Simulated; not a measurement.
# SbSe4Na2Tm, PBE: a self-consistent calculation at fixed positions

Program: an electronic-structure code (development build), plane waves with its own PAW datasets. The cell is a crystal's, with a point defect. It was generated, and needn't be a real material.

## Input

Lengths are in Å, energies in eV and positions fractional. Keys for the starting density, mixing and convergence are left out.

```yaml
crystal:
  lattice:
    - [-3.680667, 3.710022, 3.845291]
    - [3.747337, -3.705555, 3.907495]
    - [3.722232, 3.747121, -3.840824]
  atoms:
    - { symbol: Sb, position: [0.031164, 0.042179, 0.998185] }
    - { symbol: Se, position: [0.370071, 0.37687, 0.363048] }
    - { symbol: Se, position: [0.593087, 0.991836, 0.976077] }
    - { symbol: Se, position: [0.024718, 0.016245, 0.639391] }
    - { symbol: Se, position: [0.984554, 0.619453, 0.01182] }
    - { symbol: Na, position: [0.983261, 0.521082, 0.51972] }
    - { symbol: Tm, position: [0.525198, 0.023494, 0.500844] }
    - { symbol: Na, position: [0.488335, 0.466972, 0.993598] }
kpoints:
  mp_grid: { grid: [4, 4, 4], shift: [0.0, 0.5, 0.5] }
magnetization:
  spin_polarized: true
scf:
  occupations: { method: fermi_dirac }
hamiltonian:
  pseudopotentials: { kind: paw }
  xc: pbe
basis:
  ecutwfc: 420
```

## Result

- Free energy: -44250.4622 eV per cell, -5531.3078 eV per atom (its zero depends on the PAW datasets)
- Energy extrapolated to zero smearing: -44250.3040 eV per cell
- Valence electrons: 120
- k-points at the start of the run: 32
- Spin: collinear
- Total spin moment of the cell: about 1.1 μB

Electrons near each atom are the smooth valence density's integral over a sphere (radii in Å: Sb 1.40, Se 1.40, Na 1.40, Tm 1.40). The spheres may overlap, only waves up to 11 Å⁻¹ are summed, and the values aren't ionic charges. The spin moments are the program's own, from other spheres that don't overlap.

| Atom | Electrons | Spin moment, μB |
|---|---|---|
| Sb 1 | 13.42 | 0.00 |
| Se 2 | 15.22 | 0.00 |
| Se 3 | 14.96 | 0.00 |
| Se 4 | 15.26 | 0.00 |
| Se 5 | 14.94 | 0.00 |
| Na 6 | 8.18 | 0.00 |
| Tm 7 | 20.76 | 1.15 |
| Na 8 | 8.23 | 0.00 |

Long-wave Fourier components of the smooth valence density, as its integral over the cell times exp(-iG·r), in electrons:

| h k l | d, Å | Re | Im |
|---|---|---|---|
| 0 1 0 | 5.426 | 23.6 | -7.63 |
| 1 0 0 | 5.377 | -1.01 | -2.26 |
| 0 1 -1 | 5.371 | -0.70 | -5.51 |
| 1 0 -1 | 5.332 | 22.8 | -5.58 |
| 0 0 1 | 5.306 | 2.38 | 2.75 |
| 1 -1 0 | 5.248 | -0.05 | -4.20 |
| 1 1 -1 | 3.876 | 0.73 | -8.41 |
| 1 -1 -1 | 3.734 | 8.59 | 0.66 |
| 1 -1 1 | 3.728 | 7.13 | -2.01 |
| 1 1 0 | 3.150 | -15.5 | 24.0 |
| 0 2 -1 | 3.135 | -12.8 | -22.5 |
| 1 1 -2 | 3.111 | -12.7 | 23.9 |
| 2 0 -1 | 3.101 | -10.6 | -21.8 |
| 0 1 1 | 3.096 | -10.9 | 27.7 |

This state isn't known to be the ground state. An open f shell has many self-consistent states, and a run often ends in a higher one.
